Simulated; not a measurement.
# In4Sr2As4, r2SCAN: a self-consistent calculation at fixed positions

Program: an electronic-structure code (development build), plane waves with its own PAW datasets. The cell is strained, with displaced atoms. It was generated, and needn't be a real material.

## Input

Lengths are in Å, energies in eV and positions fractional. Keys for the starting density, mixing and convergence are left out.

```yaml
crystal:
  lattice:
    - [2.206994, 3.695749, 0.017297]
    - [-2.055089, 3.608047, 0.003167]
    - [0.060608, 0.050677, 18.12642]
  atoms:
    - { symbol: In, position: [0.337919, 0.313288, 0.171962] }
    - { symbol: In, position: [0.704976, 0.64467, 0.670928] }
    - { symbol: In, position: [0.347293, 0.331421, 0.324649] }
    - { symbol: In, position: [0.662583, 0.674236, 0.822811] }
    - { symbol: Sr, position: [0.014301, 0.025636, 0.002611] }
    - { symbol: Sr, position: [0.00741, 0.965939, 0.491273] }
    - { symbol: As, position: [0.349197, 0.323057, 0.605294] }
    - { symbol: As, position: [0.687429, 0.617869, 0.104036] }
    - { symbol: As, position: [0.350724, 0.354549, 0.891966] }
    - { symbol: As, position: [0.673642, 0.686072, 0.393555] }
kpoints:
  mp_grid: { grid: [5, 5, 1], shift: [0.5, 0.5, 0.5] }
magnetization:
  spin_polarized: false
scf:
  occupations: { method: gaussian, width: 0.0809 }
  lower_state_search: "off"
hamiltonian:
  pseudopotentials: { kind: paw }
  xc: r2scan
basis:
  ecutwfc: 500
```

## Result

- Free energy: -49023.4371 eV per cell, -4902.3437 eV per atom (its zero depends on the PAW datasets)
- Energy extrapolated to zero smearing: -49023.4371 eV per cell
- Valence electrons: 132
- k-points at the start of the run: 13
- Spin: not polarised

Electrons near each atom are the smooth valence density's integral over a sphere (radii in Å: In 1.40, Sr 1.40, As 1.40). The spheres may overlap, only waves up to 11 Å⁻¹ are summed, and the values aren't ionic charges.

| Atom | Electrons |
|---|---|
| In 1 | 11.43 |
| In 2 | 11.45 |
| In 3 | 11.44 |
| In 4 | 11.44 |
| Sr 5 | 8.07 |
| Sr 6 | 8.07 |
| As 7 | 14.15 |
| As 8 | 14.20 |
| As 9 | 14.16 |
| As 10 | 14.21 |

Long-wave Fourier components of the smooth valence density, as the integral over the cell of the density times exp(-iG·r), in electrons:

| h k l | d, Å | Re | Im |
|---|---|---|---|
| 0 0 1 | 18.126 | -0.21 | -0.43 |
| 0 0 2 | 9.063 | 3.50 | 0.06 |
| 0 0 3 | 6.042 | 0.11 | -2.08 |
| 0 0 4 | 4.532 | -44.1 | -1.19 |
| 1 0 0 | 3.747 | -28.8 | 2.73 |
| 1 0 1 | 3.675 | -3.15 | -1.14 |
| 1 0 -1 | 3.663 | 2.98 | -0.12 |
| 1 1 0 | 3.650 | -27.3 | 1.49 |
| 0 0 5 | 3.625 | 0.80 | -2.77 |
| 0 1 0 | 3.614 | -30.8 | -1.77 |
| 1 1 1 | 3.582 | 5.28 | -2.99 |
| 1 1 -1 | 3.574 | 2.73 | -3.93 |
| 0 1 -1 | 3.546 | 0.37 | -1.89 |
| 0 1 1 | 3.543 | -7.13 | -4.82 |

This state isn't known to be the ground state.
